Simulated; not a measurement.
# V4Cl4O4, PBE +U: a self-consistent calculation at fixed positions

Program: an electronic-structure code (development build), plane waves with its own PAW datasets. The cell matches entry 2106692 of the Crystallography Open Database, at 1.003 times its volume per atom.

## Input

Lengths are in Å, energies in eV and positions fractional. Keys for the starting density, mixing and convergence are left out.

```yaml
crystal:
  lattice:
    - [3.78397813, 0.0, 0.0]
    - [0.0, 6.60694594, 0.0]
    - [0.0, 0.0, 7.9183246]
  atoms:
    - { symbol: V, position: [0.0, 0.25, 0.1148] }
    - { symbol: V, position: [0.0, 0.75, 0.1148] }
    - { symbol: V, position: [0.5, 0.0, 0.8852] }
    - { symbol: V, position: [0.5, 0.5, 0.8852] }
    - { symbol: Cl, position: [0.0, 0.0, 0.3279] }
    - { symbol: Cl, position: [0.0, 0.5, 0.3279] }
    - { symbol: Cl, position: [0.5, 0.25, 0.6721] }
    - { symbol: Cl, position: [0.5, 0.75, 0.6721] }
    - { symbol: O, position: [0.0, 0.0, 0.9542] }
    - { symbol: O, position: [0.0, 0.5, 0.9542] }
    - { symbol: O, position: [0.5, 0.25, 0.0458] }
    - { symbol: O, position: [0.5, 0.75, 0.0458] }
kpoints:
  mp_grid: { grid: [5, 3, 3], shift: [0.0, 0.5, 0.5] }
magnetization:
  spin_polarized: true
scf:
  occupations: { method: fermi_dirac }
hamiltonian:
  pseudopotentials: { kind: paw }
  xc: pbe
  hubbard:
    projectors: all-electron-ortho-atomic
    sites: [{ species: V, l: d, u_eff: 6.36 }]
basis:
  ecutwfc: 420
```

## Result

- Free energy: -18234.8873 eV per cell, -1519.5739 eV per atom (its zero depends on the PAW datasets)
- Energy extrapolated to zero smearing: -18234.8873 eV per cell
- Valence electrons: 104
- k-points at the start of the run: 12
- Spin: collinear
- Total spin moment of the cell: about 8.0 μB

Electrons near each atom are the smooth valence density's integral over a sphere (radii in Å: V 1.40, Cl 1.28, O 0.95). The spheres may overlap, only waves up to 11 Å⁻¹ are summed, and the values aren't ionic charges. The spin moments are the program's own, from other spheres that don't overlap.

| Atom | Electrons | Spin moment, μB |
|---|---|---|
| V 1 | 12.48 | 1.56 |
| V 2 | 12.48 | 1.56 |
| V 3 | 12.48 | 1.56 |
| V 4 | 12.48 | 1.56 |
| Cl 5 | 6.31 | -0.02 |
| Cl 6 | 6.31 | -0.02 |
| Cl 7 | 6.31 | -0.02 |
| Cl 8 | 6.31 | -0.02 |
| O 9 | 5.83 | -0.03 |
| O 10 | 5.83 | -0.03 |
| O 11 | 5.83 | -0.03 |
| O 12 | 5.83 | -0.03 |

Long-wave Fourier components of the smooth valence density, as its integral over the cell times exp(-iG·r), in electrons:

| h k l | d, Å | Re | Im |
|---|---|---|---|
| 0 0 1 | 7.918 | 45.9 | 0.00 |
| 0 0 2 | 3.959 | 11.6 | 0.00 |
| 1 0 1 | 3.414 | 0.00 | -32.6 |
| 1 0 -1 | 3.414 | 0.00 | 32.6 |
| 0 2 1 | 3.049 | 0.00 | 14.0 |
| 0 2 -1 | 3.049 | 0.00 | -14.0 |
| 1 0 2 | 2.736 | 0.00 | -11.4 |
| 1 0 -2 | 2.736 | 0.00 | 11.4 |
| 0 0 3 | 2.639 | 5.45 | 0.00 |
| 0 2 2 | 2.537 | 0.00 | 45.9 |
| 0 2 -2 | 2.537 | 0.00 | -45.9 |
| 1 2 0 | 2.489 | -2.45 | 0.00 |
| 1 -2 0 | 2.489 | -2.45 | 0.00 |
| 1 2 1 | 2.374 | -10.2 | 0.00 |

This state isn't known to be the ground state.
